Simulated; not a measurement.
# BaSm2O5, LDA: a self-consistent calculation at fixed positions

Program: an electronic-structure code (development build), plane waves with its own PAW datasets. The cell is a crystal's, with a point defect. It was generated, and needn't be a real material.

## Input

Lengths are in Å, energies in eV and positions fractional. Keys for the starting density, mixing and convergence are left out.

```yaml
crystal:
  lattice:
    - [0.078979, 5.919118, -0.005004]
    - [3.855421, 0.051168, 0.012696]
    - [1.947921, 2.990066, -5.907593]
  atoms:
    - { symbol: Ba, position: [0.000614, 0.990333, 0.011585] }
    - { symbol: Sm, position: [0.712141, 0.182459, 0.5705] }
    - { symbol: Sm, position: [0.28757, 0.754065, 0.427398] }
    - { symbol: O, position: [0.137595, 0.371263, 0.280785] }
    - { symbol: O, position: [0.597395, 0.346503, 0.283552] }
    - { symbol: O, position: [0.883555, 0.67349, 0.690302] }
    - { symbol: O, position: [0.418652, 0.648595, 0.706368] }
    - { symbol: O, position: [0.514779, 0.014544, 0.978049] }
kpoints:
  mp_grid: { grid: [4, 5, 3], shift: [0.5, 0.0, 0.5] }
magnetization:
  spin_polarized: false
scf:
  occupations: { method: fermi_dirac }
  lower_state_search: "off"
hamiltonian:
  pseudopotentials: { kind: paw }
  xc: lda
basis:
  ecutwfc: 420
```

## Result

- Free energy: -24651.6651 eV per cell, -3081.4581 eV per atom (its zero depends on the PAW datasets)
- Energy extrapolated to zero smearing: -24651.0017 eV per cell
- Valence electrons: 72
- k-points at the start of the run: 30
- Spin: not polarised

Electrons near each atom are the smooth valence density's integral over a sphere (radii in Å: Ba 1.40, Sm 1.40, O 0.95). The spheres may overlap, only waves up to 11 Å⁻¹ are summed, and the values aren't ionic charges.

| Atom | Electrons |
|---|---|
| Ba 1 | 7.30 |
| Sm 2 | 13.73 |
| Sm 3 | 13.71 |
| O 4 | 5.50 |
| O 5 | 5.51 |
| O 6 | 5.53 |
| O 7 | 5.50 |
| O 8 | 5.36 |

Long-wave Fourier components of the smooth valence density, as its integral over the cell times exp(-iG·r), in electrons:

| h k l | d, Å | Re | Im |
|---|---|---|---|
| 0 0 1 | 5.911 | -16.6 | -0.28 |
| 1 0 1 | 5.295 | -6.14 | -1.21 |
| 1 0 0 | 5.288 | -6.55 | 0.46 |
| 0 1 0 | 3.672 | 2.37 | 1.46 |
| 0 1 1 | 3.657 | 1.28 | 1.12 |
| 1 0 2 | 3.283 | 13.6 | -1.46 |
| 1 0 -1 | 3.277 | 12.8 | 0.82 |
| 1 1 1 | 3.270 | -16.4 | -3.81 |
| 1 -1 0 | 3.191 | -16.6 | 3.44 |
| 2 0 1 | 2.959 | 7.42 | 0.62 |
| 0 0 2 | 2.956 | 3.07 | -0.97 |
| 1 1 0 | 2.867 | 13.2 | 5.40 |
| 1 1 2 | 2.856 | 12.8 | 2.02 |
| 1 -1 1 | 2.816 | 12.5 | -2.23 |

This state isn't known to be the ground state.
